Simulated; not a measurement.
# Co5N3Ag2Br2H6, PBE: a self-consistent calculation at fixed positions

Program: an electronic-structure code (development build), plane waves with its own PAW datasets. The cell is a stack of two films. It was generated, and needn't be a real material.

## Input

Lengths are in Å, energies in eV and positions fractional. Keys for the starting density, mixing and convergence are left out.

```yaml
crystal:
  lattice:
    - [7.180526, 0.04419, 0.090087]
    - [-0.248079, 3.773969, -0.020707]
    - [0.107154, -0.03851, 8.386025]
  atoms:
    - { symbol: Co, position: [0.83734, 0.38696, 0.064913] }
    - { symbol: Co, position: [0.089007, 0.380461, 0.198956] }
    - { symbol: Co, position: [0.341832, 0.392334, 0.066201] }
    - { symbol: Co, position: [0.263289, 0.882496, 0.199174] }
    - { symbol: Co, position: [0.934085, 0.882283, 0.190888] }
    - { symbol: "N", position: [0.59635, 0.882734, 0.199666] }
    - { symbol: Ag, position: [0.12176, 0.368535, 0.451842] }
    - { symbol: Ag, position: [0.059577, 0.029816, 0.80292] }
    - { symbol: Br, position: [0.862845, 0.710599, 0.454996] }
    - { symbol: Br, position: [0.3224, 0.653461, 0.795755] }
    - { symbol: "N", position: [0.413927, 0.145437, 0.464913] }
    - { symbol: "N", position: [0.782462, 0.249736, 0.794686] }
    - { symbol: H, position: [0.526825, 0.328816, 0.465988] }
    - { symbol: H, position: [0.66399, 0.060235, 0.800529] }
    - { symbol: H, position: [0.408375, 0.01693, 0.566625] }
    - { symbol: H, position: [0.790661, 0.342225, 0.897036] }
    - { symbol: H, position: [0.769892, 0.352964, 0.699486] }
    - { symbol: H, position: [0.415282, 0.020399, 0.365268] }
kpoints:
  mp_grid: { grid: [3, 5, 2], shift: [0.5, 0.0, 0.0] }
magnetization:
  spin_polarized: false
scf:
  occupations: { method: fermi_dirac }
  lower_state_search: "off"
hamiltonian:
  pseudopotentials: { kind: paw }
  xc: pbe
basis:
  ecutwfc: 420
```

## Result

- Free energy: -47612.4656 eV per cell, -2645.1370 eV per atom (its zero depends on the PAW datasets)
- Energy extrapolated to zero smearing: -47612.1096 eV per cell
- Valence electrons: 158
- k-points at the start of the run: 16
- Spin: not polarised

Electrons near each atom are the smooth valence density's integral over a sphere (radii in Å: Co 1.39, N 1.02, Ag 1.40, Br 1.40, H 0.66). The spheres may overlap, only waves up to 11 Å⁻¹ are summed, and the values aren't ionic charges.

| Atom | Electrons |
|---|---|
| Co 1 | 16.84 |
| Co 2 | 17.93 |
| Co 3 | 16.68 |
| Co 4 | 16.94 |
| Co 5 | 17.13 |
| N 6 | 4.29 |
| Ag 7 | 18.39 |
| Ag 8 | 18.07 |
| Br 9 | 6.26 |
| Br 10 | 6.19 |
| N 11 | 5.54 |
| N 12 | 5.64 |
| H 13 | 0.92 |
| H 14 | 0.85 |
| H 15 | 1.02 |
| H 16 | 1.26 |
| H 17 | 1.20 |
| H 18 | 1.11 |

Long-wave Fourier components of the smooth valence density, as its integral over the cell times exp(-iG·r), in electrons:

| h k l | d, Å | Re | Im |
|---|---|---|---|
| 0 0 1 | 8.384 | 27.1 | -42.5 |
| 1 0 0 | 7.166 | 47.3 | -30.6 |
| 1 0 1 | 5.515 | -9.79 | -6.53 |
| 1 0 -1 | 5.382 | 15.7 | 14.9 |
| 0 0 2 | 4.192 | -16.6 | -22.6 |
| 0 1 0 | 3.775 | -3.58 | -21.3 |
| 1 0 2 | 3.658 | -18.1 | 6.87 |
| 2 0 0 | 3.583 | -2.56 | 9.69 |
| 1 0 -2 | 3.580 | -17.7 | 6.38 |
| 0 1 -1 | 3.455 | -8.83 | -12.7 |
| 0 1 1 | 3.430 | 1.42 | 6.59 |
| 1 -1 0 | 3.425 | 6.12 | 10.2 |
| 2 0 1 | 3.325 | -1.71 | 29.3 |
| 2 0 -1 | 3.266 | -19.0 | 20.8 |

This state isn't known to be the ground state.
